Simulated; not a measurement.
# Br6Au2Rb2, PBEsol: a self-consistent calculation at fixed positions

Program: an electronic-structure code (development build), plane waves with its own PAW datasets. The cell is strained, with displaced atoms. It was generated, and needn't be a real material.

## Input

Lengths are in Å, energies in eV and positions fractional. Keys for the starting density, mixing and convergence are left out.

```yaml
crystal:
  lattice:
    - [0.021072, 7.447551, 0.076197]
    - [3.208238, -3.656727, 5.50312]
    - [5.173724, 3.681514, -5.344091]
  atoms:
    - { symbol: Br, position: [0.285363, 0.221666, 0.630885] }
    - { symbol: Br, position: [0.707228, 0.793865, 0.371916] }
    - { symbol: Au, position: [0.997331, 0.992972, 0.000405] }
    - { symbol: Rb, position: [0.766531, 0.276754, 0.744872] }
    - { symbol: Rb, position: [0.236534, 0.716249, 0.252604] }
    - { symbol: Au, position: [0.51294, 0.510441, 0.501398] }
    - { symbol: Br, position: [0.279977, 0.255393, 0.17219] }
    - { symbol: Br, position: [0.197847, 0.751336, 0.836857] }
    - { symbol: Br, position: [0.722372, 0.753111, 0.842516] }
    - { symbol: Br, position: [0.791016, 0.245504, 0.173334] }
kpoints:
  mp_grid: { grid: [3, 3, 3], shift: [0.5, 0.5, 0.5] }
magnetization:
  spin_polarized: false
scf:
  occupations: { method: cold, width: 0.0232 }
  lower_state_search: "off"
hamiltonian:
  pseudopotentials: { kind: paw }
  xc: pbesol
basis:
  ecutwfc: 420
```

## Result

- Free energy: -48874.9642 eV per cell, -4887.4964 eV per atom (its zero depends on the PAW datasets)
- Energy extrapolated to zero smearing: -48874.9642 eV per cell
- Valence electrons: 98
- k-points at the start of the run: 14
- Spin: not polarised

Electrons near each atom are the smooth valence density's integral over a sphere (radii in Å: Br 1.40, Au 1.40, Rb 1.40). The spheres may overlap, only waves up to 11 Å⁻¹ are summed, and the values aren't ionic charges.

| Atom | Electrons |
|---|---|
| Br 1 | 6.20 |
| Br 2 | 6.24 |
| Au 3 | 17.87 |
| Rb 4 | 7.43 |
| Rb 5 | 7.43 |
| Au 6 | 18.00 |
| Br 7 | 6.04 |
| Br 8 | 6.08 |
| Br 9 | 6.10 |
| Br 10 | 6.03 |

Long-wave Fourier components of the smooth valence density, as its integral over the cell times exp(-iG·r), in electrons:

| h k l | d, Å | Re | Im |
|---|---|---|---|
| 0 0 1 | 7.168 | 3.35 | -0.31 |
| 1 0 0 | 6.218 | -0.25 | 1.68 |
| 0 1 0 | 6.158 | -0.03 | 1.62 |
| 1 -1 1 | 6.100 | 0.12 | -0.43 |
| 1 0 1 | 5.562 | 28.8 | -0.50 |
| 1 -1 0 | 5.512 | 28.9 | 0.37 |
| 0 1 -1 | 5.478 | 28.4 | 0.59 |
| 1 0 -1 | 4.141 | 36.0 | -1.28 |
| 0 1 1 | 4.140 | 29.7 | 0.29 |
| 1 -1 2 | 4.091 | 36.7 | -1.22 |
| 1 1 0 | 3.739 | 28.9 | -0.26 |
| 2 -1 1 | 3.723 | 29.8 | -1.26 |
| 1 -2 1 | 3.672 | 28.5 | -1.63 |
| 1 0 2 | 3.587 | -8.55 | 1.90 |

This state isn't known to be the ground state.
